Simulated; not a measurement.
# Ti2Ca2Si2O10, r2SCAN: a self-consistent calculation at fixed positions

Program: an electronic-structure code (development build), plane waves with its own PAW datasets. The cell matches entry 9001844 of the Crystallography Open Database, at 0.984 times its volume per atom.

## Input

Lengths are in Å, energies in eV and positions fractional. Keys for the starting density, mixing and convergence are left out.

```yaml
crystal:
  lattice:
    - [-6.98979894, 0.0, 0.0]
    - [-1.3069273, -4.32759855, 2.979914]
    - [-1.3069273, 4.32759855, 2.979914]
  atoms:
    - { symbol: Ti, position: [0.5, 0.5, 0.5] }
    - { symbol: Ti, position: [0.0, 0.5, 0.5] }
    - { symbol: Ca, position: [0.75, 0.83078, 0.16922] }
    - { symbol: Ca, position: [0.25, 0.16922, 0.83078] }
    - { symbol: Si, position: [0.25, 0.8176, 0.1824] }
    - { symbol: Si, position: [0.75, 0.1824, 0.8176] }
    - { symbol: O, position: [0.25, 0.4295, 0.5705] }
    - { symbol: O, position: [0.75, 0.5705, 0.4295] }
    - { symbol: O, position: [0.0888, 0.1183, 0.2509] }
    - { symbol: O, position: [0.4112, 0.7491, 0.8817] }
    - { symbol: O, position: [0.9112, 0.8817, 0.7491] }
    - { symbol: O, position: [0.5888, 0.2509, 0.1183] }
    - { symbol: O, position: [0.6183, 0.1864, 0.6078] }
    - { symbol: O, position: [0.8817, 0.3922, 0.8136] }
    - { symbol: O, position: [0.3817, 0.8136, 0.3922] }
    - { symbol: O, position: [0.1183, 0.6078, 0.1864] }
kpoints:
  mp_grid: { grid: [3, 4, 4], shift: [0.0, 0.0, 0.0] }
magnetization:
  spin_polarized: false
scf:
  occupations: { method: fermi_dirac, width: 0.0428 }
hamiltonian:
  pseudopotentials: { kind: paw }
  xc: r2scan
basis:
  ecutwfc: 500
```

## Result

- Free energy: -15643.2073 eV per cell, -977.7005 eV per atom (its zero depends on the PAW datasets)
- Energy extrapolated to zero smearing: -15643.2073 eV per cell
- Valence electrons: 112
- k-points at the start of the run: 17
- Spin: not polarised

Electrons near each atom are the smooth valence density's integral over a sphere (radii in Å: Ti 1.40, Ca 1.40, Si 1.40, O 0.95). The spheres may overlap, only waves up to 11 Å⁻¹ are summed, and the values aren't ionic charges.

| Atom | Electrons |
|---|---|
| Ti 1 | 12.08 |
| Ti 2 | 12.08 |
| Ca 3 | 8.53 |
| Ca 4 | 8.53 |
| Si 5 | 7.33 |
| Si 6 | 7.33 |
| O 7 | 5.84 |
| O 8 | 5.84 |
| O 9 | 5.90 |
| O 10 | 5.90 |
| O 11 | 5.90 |
| O 12 | 5.90 |
| O 13 | 5.91 |
| O 14 | 5.91 |
| O 15 | 5.91 |
| O 16 | 5.91 |

Long-wave Fourier components of the smooth valence density, as its integral over the cell times exp(-iG·r), in electrons:

| h k l | d, Å | Re | Im |
|---|---|---|---|
| 0 0 1 | 4.909 | -15.8 | 0.00 |
| 0 1 0 | 4.909 | -15.8 | 0.00 |
| 1 0 1 | 4.722 | 3.13 | 0.00 |
| 1 1 0 | 4.722 | -3.13 | 0.00 |
| 0 1 -1 | 4.328 | 10.1 | 0.00 |
| 1 1 -1 | 3.585 | 0.43 | 0.00 |
| 1 -1 1 | 3.585 | -0.43 | 0.00 |
| 1 0 -1 | 3.391 | 1.44 | 0.00 |
| 1 -1 0 | 3.391 | -1.44 | 0.00 |
| 2 0 1 | 3.211 | -27.3 | 0.00 |
| 2 1 0 | 3.211 | -27.3 | 0.00 |
| 2 0 0 | 3.201 | 1.19 | 0.00 |
| 0 1 1 | 2.980 | 28.8 | 0.00 |
| 2 1 1 | 2.817 | -7.07 | 0.00 |

This state isn't known to be the ground state.
